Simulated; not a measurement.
# Hg2Ce2Cs2Se6, LDA: a self-consistent calculation at fixed positions

Program: an electronic-structure code (development build), plane waves with its own PAW datasets. The cell is strained, with displaced atoms. It was generated, and needn't be a real material.

## Input

Lengths are in Å, energies in eV and positions fractional. Keys for the starting density, mixing and convergence are left out.

```yaml
crystal:
  lattice:
    - [4.378958, 0.033785, 0.009823]
    - [2.128561, -7.901518, -0.038941]
    - [-0.025426, -0.062954, -11.129903]
  atoms:
    - { symbol: Hg, position: [0.49082, 0.087844, 0.748324] }
    - { symbol: Hg, position: [0.548196, 0.915501, 0.239745] }
    - { symbol: Ce, position: [0.980192, 0.004677, 0.989859] }
    - { symbol: Ce, position: [0.997463, 0.983875, 0.500153] }
    - { symbol: Cs, position: [0.73951, 0.525156, 0.747897] }
    - { symbol: Cs, position: [0.250671, 0.490537, 0.2556] }
    - { symbol: Se, position: [0.363561, 0.256532, 0.963641] }
    - { symbol: Se, position: [0.616638, 0.752861, 0.45421] }
    - { symbol: Se, position: [0.640811, 0.732178, 0.049628] }
    - { symbol: Se, position: [0.356873, 0.25375, 0.558579] }
    - { symbol: Se, position: [0.062704, 0.891018, 0.745419] }
    - { symbol: Se, position: [0.938493, 0.123244, 0.241714] }
kpoints:
  mp_grid: { grid: [4, 3, 2], shift: [0.0, 0.5, 0.0] }
magnetization:
  spin_polarized: false
scf:
  occupations: { method: fermi_dirac, width: 0.1272 }
  lower_state_search: "off"
hamiltonian:
  pseudopotentials: { kind: paw }
  xc: lda
basis:
  ecutwfc: 420
```

## Result

- Free energy: -83163.3896 eV per cell, -6930.2825 eV per atom (its zero depends on the PAW datasets)
- Energy extrapolated to zero smearing: -83162.9761 eV per cell
- Valence electrons: 178
- k-points at the start of the run: 14
- Spin: not polarised

Electrons near each atom are the smooth valence density's integral over a sphere (radii in Å: Hg 1.40, Ce 1.40, Cs 1.40, Se 1.40). The spheres may overlap, only waves up to 11 Å⁻¹ are summed, and the values aren't ionic charges.

| Atom | Electrons |
|---|---|
| Hg 1 | 18.72 |
| Hg 2 | 18.64 |
| Ce 3 | 9.28 |
| Ce 4 | 9.30 |
| Cs 5 | 6.68 |
| Cs 6 | 6.68 |
| Se 7 | 14.97 |
| Se 8 | 15.05 |
| Se 9 | 14.99 |
| Se 10 | 15.04 |
| Se 11 | 15.13 |
| Se 12 | 15.02 |

Long-wave Fourier components of the smooth valence density, as its integral over the cell times exp(-iG·r), in electrons:

| h k l | d, Å | Re | Im |
|---|---|---|---|
| 0 0 1 | 11.129 | 1.52 | 0.69 |
| 0 1 0 | 7.917 | 57.2 | 0.01 |
| 0 1 1 | 6.486 | 14.0 | -0.54 |
| 0 1 -1 | 6.418 | -15.3 | -3.66 |
| 0 0 2 | 5.565 | -10.8 | -7.36 |
| 0 1 2 | 4.577 | -25.5 | -0.62 |
| 0 1 -2 | 4.529 | -21.2 | 3.28 |
| 1 0 0 | 4.237 | -27.1 | 3.40 |
| 1 1 0 | 4.204 | -28.4 | 2.58 |
| 1 0 -1 | 3.969 | -16.8 | 2.78 |
| 0 2 0 | 3.959 | -11.5 | -1.20 |
| 1 0 1 | 3.950 | 17.0 | 2.50 |
| 1 1 -1 | 3.934 | 19.5 | -1.36 |
| 1 1 1 | 3.931 | -20.6 | 1.87 |

This state isn't known to be the ground state.
